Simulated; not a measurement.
# HfOs, HSE06 with spin-orbit coupling: a self-consistent calculation at fixed positions

Program: an electronic-structure code (development build), plane waves with its own PAW datasets. The cell is a known structure type with other elements put in, at an estimated volume. It was generated, and needn't be a real material.

## Input

Lengths are in Å, energies in eV and positions fractional. Keys for the starting density, mixing and convergence are left out.

```yaml
crystal:
  lattice:
    - [3.321659, 0.0, 0.0]
    - [0.0, 3.321659, 0.0]
    - [0.0, 0.0, 3.321659]
  atoms:
    - { symbol: Hf, position: [0.5, 0.5, 0.5] }
    - { symbol: Os, position: [0.0, 0.0, 0.0] }
kpoints:
  mp_grid: { grid: [3, 3, 3], shift: [0, 0, 0] }
magnetization:
  noncollinear: true
  spin_orbit: true
scf:
  occupations: { method: cold, width: 0.0771 }
hamiltonian:
  pseudopotentials: { kind: paw_fr }
  xc: hse06
basis:
  ecutwfc: 420
```

## Result

The hybrid ran on the mesh above. Its free energy and density were then corrected to a 5×5×5 mesh, by adding the change that a PBE run showed between the two meshes.

- Free energy: -27119.6950 eV per cell, -13559.8475 eV per atom (its zero depends on the PAW datasets)
- Valence electrons: 42
- k-points at the start of the run: 4
- Spin: spinor wavefunctions, with every site's spin moment under 0.01 μB

Electrons near each atom are the smooth valence density's integral over a sphere (radii in Å: Hf 1.40, Os 1.40). The spheres may overlap, only waves up to 11 Å⁻¹ are summed, and the values aren't ionic charges.

| Atom | Electrons |
|---|---|
| Hf 1 | 24.01 |
| Os 2 | 14.79 |

Long-wave Fourier components of the smooth valence density, as its integral over the cell times exp(-iG·r), in electrons:

| h k l | d, Å | Re | Im |
|---|---|---|---|
| 0 0 1 | 3.322 | -8.47 | 0.00 |
| 0 1 0 | 3.322 | -8.47 | 0.00 |
| 1 0 0 | 3.322 | -8.47 | 0.00 |
| 0 1 1 | 2.349 | 20.9 | 0.00 |
| 0 1 -1 | 2.349 | 20.9 | 0.00 |
| 1 0 1 | 2.349 | 20.9 | 0.00 |
| 1 0 -1 | 2.349 | 20.9 | 0.00 |
| 1 1 0 | 2.349 | 20.9 | 0.00 |
| 1 -1 0 | 2.349 | 20.9 | 0.00 |
| 1 1 1 | 1.918 | -6.92 | 0.00 |
| 1 1 -1 | 1.918 | -6.92 | 0.00 |
| 1 -1 1 | 1.918 | -6.92 | 0.00 |
| 1 -1 -1 | 1.918 | -6.92 | 0.00 |
| 0 0 2 | 1.661 | 12.7 | 0.00 |

This state isn't known to be the ground state.
